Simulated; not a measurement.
# YPb3Te4O8, BLYP: a self-consistent calculation at fixed positions

Program: an electronic-structure code (development build), plane waves with its own PAW datasets. The cell is a stack of two films. It was generated, and needn't be a real material.

## Input

Lengths are in Å, energies in eV and positions fractional. Keys for the starting density, mixing and convergence are left out.

```yaml
crystal:
  lattice:
    - [4.657209, -0.018752, -0.013637]
    - [0.019853, -4.923158, 0.010187]
    - [-0.040797, -0.028786, 13.85042]
  atoms:
    - { symbol: "Y", position: [0.212141, 0.436741, 0.27837] }
    - { symbol: Pb, position: [0.722391, 0.92174, 0.274676] }
    - { symbol: Pb, position: [0.709914, 0.442155, 0.093005] }
    - { symbol: Pb, position: [0.246645, 0.93182, 0.091236] }
    - { symbol: Te, position: [0.781763, 0.595783, 0.785524] }
    - { symbol: Te, position: [0.268935, 0.062689, 0.665414] }
    - { symbol: Te, position: [0.50448, 0.115347, 0.962601] }
    - { symbol: Te, position: [0.975382, 0.545369, 0.489624] }
    - { symbol: O, position: [0.82482, 0.804272, 0.888699] }
    - { symbol: O, position: [0.322401, 0.839963, 0.564439] }
    - { symbol: O, position: [0.440992, 0.305907, 0.85378] }
    - { symbol: O, position: [0.941938, 0.351839, 0.587875] }
    - { symbol: O, position: [0.370478, 0.702409, 0.749044] }
    - { symbol: O, position: [0.877142, 0.934464, 0.704277] }
    - { symbol: O, position: [0.899421, 0.226093, 0.405705] }
    - { symbol: O, position: [0.392949, 0.424625, 0.452295] }
kpoints:
  mp_grid: { grid: [4, 4, 2], shift: [0.0, 0.5, 0.0] }
magnetization:
  spin_polarized: false
scf:
  occupations: { method: fermi_dirac }
  lower_state_search: "off"
hamiltonian:
  pseudopotentials: { kind: paw }
  xc: blyp
basis:
  ecutwfc: 420
```

## Result

- Free energy: -72194.0391 eV per cell, -4512.1274 eV per atom (its zero depends on the PAW datasets)
- Energy extrapolated to zero smearing: -72193.9887 eV per cell
- Valence electrons: 165
- k-points at the start of the run: 16
- Spin: not polarised

Electrons near each atom are the smooth valence density's integral over a sphere (radii in Å: Y 1.40, Pb 1.40, Te 1.40, O 0.95). The spheres may overlap, only waves up to 11 Å⁻¹ are summed, and the values aren't ionic charges.

| Atom | Electrons |
|---|---|
| Y 1 | 8.76 |
| Pb 2 | 12.02 |
| Pb 3 | 12.20 |
| Pb 4 | 12.36 |
| Te 5 | 14.52 |
| Te 6 | 14.40 |
| Te 7 | 14.81 |
| Te 8 | 14.93 |
| O 9 | 5.78 |
| O 10 | 5.73 |
| O 11 | 5.74 |
| O 12 | 5.92 |
| O 13 | 5.64 |
| O 14 | 5.70 |
| O 15 | 5.61 |
| O 16 | 5.52 |

Long-wave Fourier components of the smooth valence density, as its integral over the cell times exp(-iG·r), in electrons:

| h k l | d, Å | Re | Im |
|---|---|---|---|
| 0 0 1 | 13.850 | -0.92 | 13.2 |
| 0 0 2 | 6.925 | -0.83 | -6.09 |
| 0 1 0 | 4.923 | -0.31 | -0.15 |
| 1 0 0 | 4.657 | -1.39 | 4.20 |
| 0 1 1 | 4.645 | 7.16 | 3.38 |
| 0 1 -1 | 4.633 | 23.2 | -4.67 |
| 0 0 3 | 4.617 | -0.27 | -9.89 |
| 1 0 -1 | 4.422 | -29.9 | 14.2 |
| 1 0 1 | 4.406 | -25.7 | 8.16 |
| 0 1 2 | 4.020 | -3.32 | -29.6 |
| 0 1 -2 | 4.005 | -9.41 | -2.27 |
| 1 0 -2 | 3.875 | 18.3 | -2.58 |
| 1 0 2 | 3.854 | -19.1 | -11.9 |
| 0 0 4 | 3.462 | 10.4 | -6.67 |

This state isn't known to be the ground state.
